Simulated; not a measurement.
# Si2Ru2Sm2, PBE: a self-consistent calculation at fixed positions

Program: an electronic-structure code (development build), plane waves with its own PAW datasets. The cell is strained, with displaced atoms. It was generated, and needn't be a real material.

## Input

Lengths are in Å, energies in eV and positions fractional. Keys for the starting density, mixing and convergence are left out.

```yaml
crystal:
  lattice:
    - [4.328725, 0.052274, -0.107987]
    - [0.052274, 4.2968, -0.107278]
    - [-0.172604, -0.17147, 6.755712]
  atoms:
    - { symbol: Si, position: [0.242554, 0.220454, 0.160009] }
    - { symbol: Si, position: [0.710099, 0.762131, 0.81553] }
    - { symbol: Ru, position: [0.740527, 0.242889, 0.999715] }
    - { symbol: Ru, position: [0.266047, 0.727384, 0.029499] }
    - { symbol: Sm, position: [0.302711, 0.249269, 0.695387] }
    - { symbol: Sm, position: [0.763884, 0.775228, 0.320129] }
kpoints:
  mp_grid: { grid: [4, 4, 3], shift: [0.0, 0.0, 0.0] }
magnetization:
  spin_polarized: false
scf:
  occupations: { method: fermi_dirac }
  lower_state_search: "off"
hamiltonian:
  pseudopotentials: { kind: paw }
  xc: pbe
basis:
  ecutwfc: 420
```

## Result

- Free energy: -29512.6991 eV per cell, -4918.7832 eV per atom (its zero depends on the PAW datasets)
- Energy extrapolated to zero smearing: -29511.9311 eV per cell
- Valence electrons: 72
- k-points at the start of the run: 26
- Spin: not polarised

Electrons near each atom are the smooth valence density's integral over a sphere (radii in Å: Si 1.40, Ru 1.40, Sm 1.40). The spheres may overlap, only waves up to 11 Å⁻¹ are summed, and the values aren't ionic charges.

| Atom | Electrons |
|---|---|
| Si 1 | 3.92 |
| Si 2 | 3.58 |
| Ru 3 | 15.42 |
| Ru 4 | 15.43 |
| Sm 5 | 13.80 |
| Sm 6 | 13.75 |

Long-wave Fourier components of the smooth valence density, as its integral over the cell times exp(-iG·r), in electrons:

| h k l | d, Å | Re | Im |
|---|---|---|---|
| 0 0 1 | 6.743 | 21.0 | -1.88 |
| 1 0 0 | 4.324 | -5.26 | 0.56 |
| 0 1 0 | 4.292 | 1.24 | -0.20 |
| 1 0 -1 | 3.725 | -14.6 | 3.17 |
| 0 1 -1 | 3.705 | -19.6 | -0.12 |
| 1 0 1 | 3.560 | 11.9 | -5.27 |
| 0 1 1 | 3.542 | 16.1 | -2.61 |
| 0 0 2 | 3.372 | 5.13 | -2.77 |
| 1 1 0 | 3.081 | 0.47 | 5.93 |
| 1 -1 0 | 3.013 | -0.16 | 0.21 |
| 1 1 -1 | 2.880 | 24.3 | 1.35 |
| 1 -1 1 | 2.751 | -19.5 | 4.11 |
| 1 -1 -1 | 2.750 | -25.5 | 1.17 |
| 1 1 1 | 2.730 | 21.9 | -2.27 |

This state isn't known to be the ground state.
